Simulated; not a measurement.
# TeCsI2Ag2Cl2, PBEsol: a self-consistent calculation at fixed positions

Program: an electronic-structure code (development build), plane waves with its own PAW datasets. The cell is a crystal's, with a point defect. It was generated, and needn't be a real material.

## Input

Lengths are in Å, energies in eV and positions fractional. Keys for the starting density, mixing and convergence are left out.

```yaml
crystal:
  lattice:
    - [4.573296, 0.037823, 0.06753]
    - [2.225342, -7.51499, 0.109769]
    - [-0.106768, 0.074138, -7.335127]
  atoms:
    - { symbol: Te, position: [0.399575, 0.196541, 0.257868] }
    - { symbol: Cs, position: [0.596075, 0.785694, 0.739773] }
    - { symbol: I, position: [0.304788, 0.409791, 0.746249] }
    - { symbol: I, position: [0.725199, 0.597154, 0.244443] }
    - { symbol: Ag, position: [0.877648, 0.226831, 0.753036] }
    - { symbol: Ag, position: [0.114451, 0.772441, 0.241259] }
    - { symbol: Cl, position: [0.003725, 0.994266, 0.517737] }
    - { symbol: Cl, position: [0.994902, 0.986684, 0.991087] }
kpoints:
  mp_grid: { grid: [4, 3, 3], shift: [0.0, 0.5, 0.0] }
magnetization:
  spin_polarized: false
scf:
  occupations: { method: fermi_dirac, width: 0.0293 }
  lower_state_search: "off"
hamiltonian:
  pseudopotentials: { kind: paw }
  xc: pbesol
total_charge: 1
basis:
  ecutwfc: 420
```

## Result

- Free energy: -44526.6277 eV per cell, -5565.8285 eV per atom (its zero depends on the PAW datasets)
- Energy extrapolated to zero smearing: -44526.6089 eV per cell
- Valence electrons: 110
- k-points at the start of the run: 19
- Spin: not polarised

Electrons near each atom are the smooth valence density's integral over a sphere (radii in Å: Te 1.40, Cs 1.40, I 1.40, Ag 1.40, Cl 1.28). The spheres may overlap, only waves up to 11 Å⁻¹ are summed, and the values aren't ionic charges.

| Atom | Electrons |
|---|---|
| Te 1 | 13.61 |
| Cs 2 | 6.68 |
| I 3 | 15.04 |
| I 4 | 15.04 |
| Ag 5 | 18.06 |
| Ag 6 | 18.06 |
| Cl 7 | 6.16 |
| Cl 8 | 6.15 |

Long-wave Fourier components of the smooth valence density, as its integral over the cell times exp(-iG·r), in electrons:

| h k l | d, Å | Re | Im |
|---|---|---|---|
| 0 1 0 | 7.532 | -1.73 | -5.08 |
| 0 0 1 | 7.332 | 0.33 | -5.88 |
| 0 1 -1 | 5.309 | -30.1 | 3.77 |
| 0 1 1 | 5.200 | 29.5 | -0.71 |
| 1 0 0 | 4.395 | 12.5 | -2.88 |
| 1 1 0 | 4.354 | 11.7 | 5.58 |
| 1 0 -1 | 3.807 | 6.99 | -2.61 |
| 1 1 -1 | 3.801 | -3.68 | -9.69 |
| 0 2 0 | 3.766 | -22.1 | -4.34 |
| 1 0 1 | 3.733 | -3.94 | 4.13 |
| 1 1 1 | 3.689 | 6.29 | 9.67 |
| 0 0 2 | 3.666 | -57.9 | -2.35 |
| 1 -1 0 | 3.409 | 13.6 | -8.31 |
| 0 2 -1 | 3.378 | 20.4 | -5.99 |

This state isn't known to be the ground state.
